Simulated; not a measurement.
# SnF4Cu2Hg, PBE0: a self-consistent calculation at fixed positions

Program: an electronic-structure code (development build), plane waves with its own PAW datasets. The cell is a known structure type with other elements put in, at an estimated volume. It was generated, and needn't be a real material.

## Input

Lengths are in Å, energies in eV and positions fractional. Keys for the starting density, mixing and convergence are left out.

```yaml
crystal:
  lattice:
    - [0.0, 5.168911, 0.0]
    - [5.168911, 0.0, 0.0]
    - [2.584456, 2.584456, -5.06263]
  atoms:
    - { symbol: Sn, position: [0.5, 0.5, 0.0] }
    - { symbol: F, position: [0.3973, 0.3973, 0.7236] }
    - { symbol: F, position: [0.6027, 0.1209, 0.2764] }
    - { symbol: F, position: [0.8791, 0.8791, 0.7236] }
    - { symbol: F, position: [0.1209, 0.6027, 0.2764] }
    - { symbol: Cu, position: [0.75, 0.25, 0.5] }
    - { symbol: Cu, position: [0.25, 0.75, 0.5] }
    - { symbol: Hg, position: [0.0, 0.0, 0.0] }
kpoints:
  mp_grid: { grid: [2, 2, 2], shift: [0, 0, 0] }
magnetization:
  spin_polarized: false
scf:
  occupations: { method: methfessel_paxton, width: 0.1042 }
hamiltonian:
  pseudopotentials: { kind: paw }
  xc: pbe0
basis:
  ecutwfc: 420
```

## Result

The hybrid ran on the mesh above. Its free energy and density were then corrected to a 4×4×4 mesh, by adding the change that a PBE run showed between the two meshes.

- Free energy: -36319.4743 eV per cell, -4539.9343 eV per atom (its zero depends on the PAW datasets)
- Valence electrons: 100
- k-points at the start of the run: 4
- Spin: not polarised

Electrons near each atom are the smooth valence density's integral over a sphere (radii in Å: Sn 1.40, F 0.96, Cu 1.40, Hg 1.40). The spheres may overlap, only waves up to 11 Å⁻¹ are summed, and the values aren't ionic charges.

| Atom | Electrons |
|---|---|
| Sn 1 | 11.97 |
| F 2 | 6.74 |
| F 3 | 6.74 |
| F 4 | 6.74 |
| F 5 | 6.74 |
| Cu 6 | 18.22 |
| Cu 7 | 18.22 |
| Hg 8 | 18.52 |

Long-wave Fourier components of the smooth valence density, as its integral over the cell times exp(-iG·r), in electrons:

| h k l | d, Å | Re | Im |
|---|---|---|---|
| 0 0 1 | 5.063 | -10.7 | 0.00 |
| 0 1 0 | 4.604 | 4.68 | 0.00 |
| 0 1 1 | 4.604 | 4.68 | 0.00 |
| 1 0 0 | 4.604 | 4.68 | 0.00 |
| 1 0 1 | 4.604 | 4.68 | 0.00 |
| 1 1 1 | 3.655 | -7.66 | 0.00 |
| 1 -1 0 | 3.655 | -7.66 | 0.00 |
| 1 1 2 | 2.963 | 49.6 | -21.4 |
| 1 1 0 | 2.963 | 49.6 | 21.4 |
| 1 -1 1 | 2.963 | 49.6 | 21.4 |
| 1 -1 -1 | 2.963 | 49.6 | -21.4 |
| 0 1 2 | 2.826 | 5.26 | 0.00 |
| 0 1 -1 | 2.826 | 5.26 | 0.00 |
| 1 0 2 | 2.826 | 5.26 | 0.00 |

This state isn't known to be the ground state.
